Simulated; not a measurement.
# Ti4Zr6Sb6, a composed functional: a self-consistent calculation at fixed positions

Program: an electronic-structure code (development build), plane waves with its own PAW datasets. The cell is a known structure type with other elements put in, at an estimated volume. It was generated, and needn't be a real material.

## Input

Lengths are in Å, energies in eV and positions fractional. Keys for the starting density, mixing and convergence are left out.

```yaml
crystal:
  lattice:
    - [8.663777, 0.0, 0.0]
    - [-4.331889, 7.503056, 0.0]
    - [0.0, 0.0, 6.02565]
  atoms:
    - { symbol: Ti, position: [0.3333, 0.6667, 0.0] }
    - { symbol: Ti, position: [0.6666, 0.3333, 0.5] }
    - { symbol: Ti, position: [0.6667, 0.3333, 0.0] }
    - { symbol: Ti, position: [0.3334, 0.6667, 0.5] }
    - { symbol: Zr, position: [0.239, 0.0, 0.25] }
    - { symbol: Zr, position: [0.239, 0.239, 0.75] }
    - { symbol: Zr, position: [0.0, 0.239, 0.25] }
    - { symbol: Zr, position: [0.761, 0.0, 0.75] }
    - { symbol: Zr, position: [0.761, 0.761, 0.25] }
    - { symbol: Zr, position: [0.0, 0.761, 0.75] }
    - { symbol: Sb, position: [0.61, 0.0, 0.25] }
    - { symbol: Sb, position: [0.61, 0.61, 0.75] }
    - { symbol: Sb, position: [0.0, 0.61, 0.25] }
    - { symbol: Sb, position: [0.39, 0.0, 0.75] }
    - { symbol: Sb, position: [0.39, 0.39, 0.25] }
    - { symbol: Sb, position: [0.0, 0.39, 0.75] }
kpoints:
  mp_grid: { grid: [3, 3, 3], shift: [0.0, 0.0, 0.5] }
magnetization:
  spin_polarized: false
scf:
  occupations: { method: gaussian, width: 0.1464 }
  lower_state_search: "off"
hamiltonian:
  pseudopotentials: { kind: paw }
  xc:
    exchange: { pbe: { weight: 1.0, kappa: 0.854, mu: 0.1661 } }
    correlation: { pbe: { weight: 1.0, beta: 0.0641 } }
basis:
  ecutwfc: 420
```

## Result

- Free energy: -73484.4573 eV per cell, -4592.7786 eV per atom (its zero depends on the PAW datasets)
- Energy extrapolated to zero smearing: -73484.3286 eV per cell
- Valence electrons: 210
- k-points at the start of the run: 10
- Spin: not polarised

Electrons near each atom are the smooth valence density's integral over a sphere (radii in Å: Ti 1.40, Zr 1.40, Sb 1.40). The spheres may overlap, only waves up to 11 Å⁻¹ are summed, and the values aren't ionic charges.

| Atom | Electrons |
|---|---|
| Ti 1 | 10.62 |
| Ti 2 | 10.62 |
| Ti 3 | 10.62 |
| Ti 4 | 10.62 |
| Zr 5 | 9.83 |
| Zr 6 | 9.83 |
| Zr 7 | 9.83 |
| Zr 8 | 9.83 |
| Zr 9 | 9.83 |
| Zr 10 | 9.83 |
| Sb 11 | 13.18 |
| Sb 12 | 13.18 |
| Sb 13 | 13.18 |
| Sb 14 | 13.18 |
| Sb 15 | 13.18 |
| Sb 16 | 13.18 |

Long-wave Fourier components of the smooth valence density, as its integral over the cell times exp(-iG·r), in electrons:

| h k l | d, Å | Re | Im |
|---|---|---|---|
| 0 1 0 | 7.503 | -12.5 | 0.00 |
| 1 0 0 | 7.503 | -12.5 | 0.00 |
| 1 -1 0 | 7.503 | -12.5 | 0.00 |
| 1 1 0 | 4.332 | -7.80 | 0.00 |
| 1 -2 0 | 4.332 | -7.80 | 0.00 |
| 2 -1 0 | 4.332 | -7.80 | 0.00 |
| 0 2 0 | 3.752 | -2.73 | 0.00 |
| 2 0 0 | 3.752 | -2.72 | 0.00 |
| 2 -2 0 | 3.752 | -2.72 | 0.00 |
| 1 1 1 | 3.517 | 19.5 | 0.00 |
| 1 1 -1 | 3.517 | -19.5 | 0.00 |
| 1 -2 1 | 3.517 | 19.5 | 0.00 |
| 1 -2 -1 | 3.517 | -19.5 | 0.00 |
| 2 -1 1 | 3.517 | -19.5 | 0.00 |

This state isn't known to be the ground state.
